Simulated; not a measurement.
# Lu2Si2As2, r2SCAN: a self-consistent calculation at fixed positions

Program: an electronic-structure code (development build), plane waves with its own PAW datasets. The cell is a known structure type with other elements put in, at an estimated volume. It was generated, and needn't be a real material.

## Input

Lengths are in Å, energies in eV and positions fractional. Keys for the starting density, mixing and convergence are left out.

```yaml
crystal:
  lattice:
    - [2.177364, 3.771304, 0.0]
    - [-2.177364, 3.771304, 0.0]
    - [0.0, 0.0, 7.298021]
  atoms:
    - { symbol: Lu, position: [0.0, 0.0, 0.0] }
    - { symbol: Lu, position: [0.0, 0.0, 0.5] }
    - { symbol: Si, position: [0.3333, 0.3334, 0.295] }
    - { symbol: Si, position: [0.3334, 0.3333, 0.705] }
    - { symbol: As, position: [0.6667, 0.6666, 0.222] }
    - { symbol: As, position: [0.6666, 0.6667, 0.778] }
kpoints:
  mp_grid: { grid: [5, 5, 3], shift: [0.0, 0.0, 0.0] }
magnetization:
  spin_polarized: false
scf:
  occupations: { method: fermi_dirac, width: 0.1224 }
  lower_state_search: "off"
hamiltonian:
  pseudopotentials: { kind: paw }
  xc: r2scan
basis:
  ecutwfc: 500
```

## Result

- Free energy: -40496.3365 eV per cell, -6749.3894 eV per atom (its zero depends on the PAW datasets)
- Energy extrapolated to zero smearing: -40496.2309 eV per cell
- Valence electrons: 88
- k-points at the start of the run: 24
- Spin: not polarised

Electrons near each atom are the smooth valence density's integral over a sphere (radii in Å: Lu 1.40, Si 1.40, As 1.40). The spheres may overlap, only waves up to 11 Å⁻¹ are summed, and the values aren't ionic charges.

| Atom | Electrons |
|---|---|
| Lu 1 | 22.82 |
| Lu 2 | 22.90 |
| Si 3 | 3.35 |
| Si 4 | 3.35 |
| As 5 | 14.21 |
| As 6 | 14.21 |

Long-wave Fourier components of the smooth valence density, as its integral over the cell times exp(-iG·r), in electrons:

| h k l | d, Å | Re | Im |
|---|---|---|---|
| 0 0 1 | 7.298 | 3.03 | 0.00 |
| 0 1 0 | 3.771 | 25.2 | 16.7 |
| 1 0 0 | 3.771 | 25.2 | 16.7 |
| 1 1 0 | 3.771 | 25.3 | -16.7 |
| 0 0 2 | 3.649 | 13.9 | 0.00 |
| 0 1 1 | 3.350 | -1.52 | 3.92 |
| 0 1 -1 | 3.350 | -1.51 | 3.91 |
| 1 0 1 | 3.350 | -1.51 | 3.91 |
| 1 0 -1 | 3.350 | -1.52 | 3.92 |
| 1 1 1 | 3.350 | -1.51 | -3.92 |
| 1 1 -1 | 3.350 | -1.51 | -3.92 |
| 0 1 2 | 2.622 | 40.5 | -13.9 |
| 0 1 -2 | 2.622 | 40.5 | -13.9 |
| 1 0 2 | 2.622 | 40.5 | -13.9 |

This state isn't known to be the ground state.
